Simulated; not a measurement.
# K2Ni2Br6, PBEsol: a self-consistent calculation at fixed positions

Program: an electronic-structure code (development build), plane waves with its own PAW datasets. The cell is a known structure type with other elements put in, then strained and with its atoms displaced. It was generated, and needn't be a real material.

## Input

Lengths are in Å, energies in eV and positions fractional. Keys for the starting density, mixing and convergence are left out.

```yaml
crystal:
  lattice:
    - [7.184718, -0.126393, 0.050386]
    - [-3.701818, 6.453648, 0.030181]
    - [0.042053, 0.053367, 6.259372]
  atoms:
    - { symbol: K, position: [0.331339, 0.647815, 0.77791] }
    - { symbol: K, position: [0.637109, 0.326162, 0.245952] }
    - { symbol: Ni, position: [0.022152, 0.994443, 0.991024] }
    - { symbol: Ni, position: [0.971528, 0.980762, 0.495337] }
    - { symbol: Br, position: [0.128735, 0.313988, 0.266299] }
    - { symbol: Br, position: [0.831052, 0.163592, 0.777354] }
    - { symbol: Br, position: [0.694071, 0.855338, 0.26918] }
    - { symbol: Br, position: [0.883096, 0.742588, 0.752191] }
    - { symbol: Br, position: [0.163558, 0.86999, 0.210787] }
    - { symbol: Br, position: [0.337837, 0.181326, 0.760093] }
kpoints:
  mp_grid: { grid: [3, 3, 3], shift: [0.0, 0.5, 0.5] }
magnetization:
  spin_polarized: false
scf:
  occupations: { method: fermi_dirac }
  lower_state_search: "off"
hamiltonian:
  pseudopotentials: { kind: paw }
  xc: pbesol
total_charge: -2
basis:
  ecutwfc: 420
```

## Result

- Free energy: -31057.3616 eV per cell, -3105.7362 eV per atom (its zero depends on the PAW datasets)
- Energy extrapolated to zero smearing: -31057.2021 eV per cell
- Valence electrons: 98
- k-points at the start of the run: 14
- Spin: not polarised

Electrons near each atom are the smooth valence density's integral over a sphere (radii in Å: K 1.40, Ni 1.38, Br 1.40). The spheres may overlap, only waves up to 11 Å⁻¹ are summed, and the values aren't ionic charges.

| Atom | Electrons |
|---|---|
| K 1 | 7.81 |
| K 2 | 7.80 |
| Ni 3 | 18.01 |
| Ni 4 | 17.86 |
| Br 5 | 6.17 |
| Br 6 | 6.16 |
| Br 7 | 6.27 |
| Br 8 | 6.43 |
| Br 9 | 6.33 |
| Br 10 | 6.18 |

Long-wave Fourier components of the smooth valence density, as its integral over the cell times exp(-iG·r), in electrons:

| h k l | d, Å | Re | Im |
|---|---|---|---|
| 0 1 0 | 6.387 | 36.0 | 0.89 |
| 1 -1 0 | 6.355 | 35.2 | -1.59 |
| 0 0 1 | 6.258 | 3.04 | 0.50 |
| 1 0 0 | 6.168 | 33.5 | 0.10 |
| 0 1 1 | 4.510 | -3.95 | -1.12 |
| 1 -1 1 | 4.468 | -6.03 | -3.95 |
| 1 -1 -1 | 4.451 | 2.39 | -4.83 |
| 1 0 1 | 4.439 | 4.62 | -5.67 |
| 0 1 -1 | 4.431 | 4.96 | -0.22 |
| 1 0 -1 | 4.348 | -4.33 | -7.29 |
| 1 -2 0 | 3.720 | 34.1 | -7.94 |
| 1 1 0 | 3.608 | 33.7 | 7.31 |
| 2 -1 0 | 3.591 | 31.6 | 0.57 |
| 1 -2 -1 | 3.209 | -2.41 | -3.00 |

This state isn't known to be the ground state.
